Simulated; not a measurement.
# Br4Os, r2SCAN: a self-consistent calculation at fixed positions

Program: an electronic-structure code (development build), plane waves with its own PAW datasets. The cell is a known structure type with other elements put in, at an estimated volume. It was generated, and needn't be a real material.

## Input

Lengths are in Å, energies in eV and positions fractional. Keys for the starting density, mixing and convergence are left out.

```yaml
crystal:
  lattice:
    - [4.222202, 4.433605, 0.0]
    - [4.222202, -4.433605, 0.0]
    - [0.0, 0.0, -3.791409]
  atoms:
    - { symbol: Br, position: [0.1894, 0.8106, 0.5] }
    - { symbol: Br, position: [0.8106, 0.1894, 0.5] }
    - { symbol: Os, position: [0.0, 0.0, 0.0] }
    - { symbol: Br, position: [0.2852, 0.2852, 0.0] }
    - { symbol: Br, position: [0.7148, 0.7148, 0.0] }
kpoints:
  mp_grid: { grid: [3, 3, 5], shift: [0.0, 0.0, 0.0] }
magnetization:
  spin_polarized: false
scf:
  occupations: { method: cold, width: 0.0335 }
  lower_state_search: "off"
hamiltonian:
  pseudopotentials: { kind: paw }
  xc: r2scan
basis:
  ecutwfc: 500
```

## Result

- Free energy: -22569.8367 eV per cell, -4513.9673 eV per atom (its zero depends on the PAW datasets)
- Energy extrapolated to zero smearing: -22569.8355 eV per cell
- Valence electrons: 44
- k-points at the start of the run: 12
- Spin: not polarised

Electrons near each atom are the smooth valence density's integral over a sphere (radii in Å: Br 1.40, Os 1.40). The spheres may overlap, only waves up to 11 Å⁻¹ are summed, and the values aren't ionic charges.

| Atom | Electrons |
|---|---|
| Br 1 | 6.13 |
| Br 2 | 6.13 |
| Os 3 | 14.78 |
| Br 4 | 6.10 |
| Br 5 | 6.10 |

Long-wave Fourier components of the smooth valence density, as its integral over the cell times exp(-iG·r), in electrons:

| h k l | d, Å | Re | Im |
|---|---|---|---|
| 0 1 0 | 6.115 | 15.3 | 0.00 |
| 1 0 0 | 6.115 | 15.3 | 0.00 |
| 1 -1 0 | 4.434 | 14.6 | 0.00 |
| 1 1 0 | 4.222 | 12.2 | 0.00 |
| 0 0 1 | 3.791 | 10.9 | 0.00 |
| 0 1 1 | 3.222 | 5.90 | 0.00 |
| 0 1 -1 | 3.222 | 5.90 | 0.00 |
| 1 0 1 | 3.222 | 5.90 | 0.00 |
| 1 0 -1 | 3.222 | 5.90 | 0.00 |
| 0 2 0 | 3.058 | -0.26 | 0.00 |
| 2 0 0 | 3.058 | -0.26 | 0.00 |
| 1 -1 1 | 2.881 | 17.6 | 0.00 |
| 1 -1 -1 | 2.881 | 17.6 | 0.00 |
| 1 1 1 | 2.821 | -1.11 | 0.00 |

This state isn't known to be the ground state.
